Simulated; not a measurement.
# O4TbBi2Br, r2SCAN: a self-consistent calculation at fixed positions

Program: an electronic-structure code (development build), plane waves with its own PAW datasets. The cell is a known structure type with other elements put in, at an estimated volume. It was generated, and needn't be a real material.

## Input

Lengths are in Å, energies in eV and positions fractional. Keys for the starting density, mixing and convergence are left out.

```yaml
crystal:
  lattice:
    - [3.81673, 0.0, 0.0]
    - [0.0, 3.81673, 0.0]
    - [0.0, 0.0, 9.336525]
  atoms:
    - { symbol: O, position: [0.5, 0.0, 0.855] }
    - { symbol: O, position: [0.0, 0.5, 0.855] }
    - { symbol: O, position: [0.5, 0.0, 0.145] }
    - { symbol: O, position: [0.0, 0.5, 0.145] }
    - { symbol: Tb, position: [0.0, 0.0, 0.0], spin: 6.0 }
    - { symbol: Bi, position: [0.5, 0.5, 0.7403] }
    - { symbol: Bi, position: [0.5, 0.5, 0.2597] }
    - { symbol: Br, position: [0.0, 0.0, 0.5] }
kpoints:
  mp_grid: { grid: [5, 5, 2], shift: [0.5, 0.5, 0.0] }
magnetization:
  spin_polarized: true
  magnetic_field: -2.81
scf:
  occupations: { method: fermi_dirac }
hamiltonian:
  pseudopotentials: { kind: paw }
  xc: r2scan
basis:
  ecutwfc: 500
```

## Result

- Free energy: -39852.7563 eV per cell, -4981.5945 eV per atom (its zero depends on the PAW datasets)
- Energy extrapolated to zero smearing: -39852.7473 eV per cell
- Valence electrons: 80
- k-points at the start of the run: 26 (the crystal's symmetry wasn't imposed)
- Spin: collinear
- Total spin moment of the cell: about -6.0 μB

Electrons near each atom are the smooth valence density's integral over a sphere (radii in Å: O 0.95, Tb 1.40, Bi 1.40, Br 1.40). The spheres may overlap, only waves up to 11 Å⁻¹ are summed, and the values aren't ionic charges. The spin moments are the program's own, from other spheres that don't overlap.

| Atom | Electrons | Spin moment, μB |
|---|---|---|
| O 1 | 5.79 | 0.00 |
| O 2 | 5.79 | -0.01 |
| O 3 | 5.79 | 0.00 |
| O 4 | 5.79 | -0.01 |
| Tb 5 | 16.85 | -5.92 |
| Bi 6 | 12.79 | 0.00 |
| Bi 7 | 12.79 | 0.00 |
| Br 8 | 6.10 | 0.00 |

Long-wave Fourier components of the smooth valence density, as its integral over the cell times exp(-iG·r), in electrons:

| h k l | d, Å | Re | Im |
|---|---|---|---|
| 0 0 1 | 9.336 | 24.0 | 0.00 |
| 0 0 2 | 4.668 | -7.32 | 0.00 |
| 0 1 0 | 3.817 | -1.62 | 0.00 |
| 1 0 0 | 3.817 | -1.62 | 0.00 |
| 0 1 1 | 3.533 | 10.4 | 0.00 |
| 0 1 -1 | 3.533 | 10.4 | 0.00 |
| 1 0 1 | 3.533 | 10.4 | 0.00 |
| 1 0 -1 | 3.533 | 10.4 | 0.00 |
| 0 0 3 | 3.112 | -5.30 | 0.00 |
| 0 1 2 | 2.955 | 29.6 | 0.00 |
| 0 1 -2 | 2.955 | 29.6 | 0.00 |
| 1 0 2 | 2.955 | 29.6 | 0.00 |
| 1 0 -2 | 2.955 | 29.6 | 0.00 |
| 1 1 0 | 2.699 | 9.87 | 0.00 |

This state isn't known to be the ground state. An open f shell has many self-consistent states, and a run often ends in a higher one.
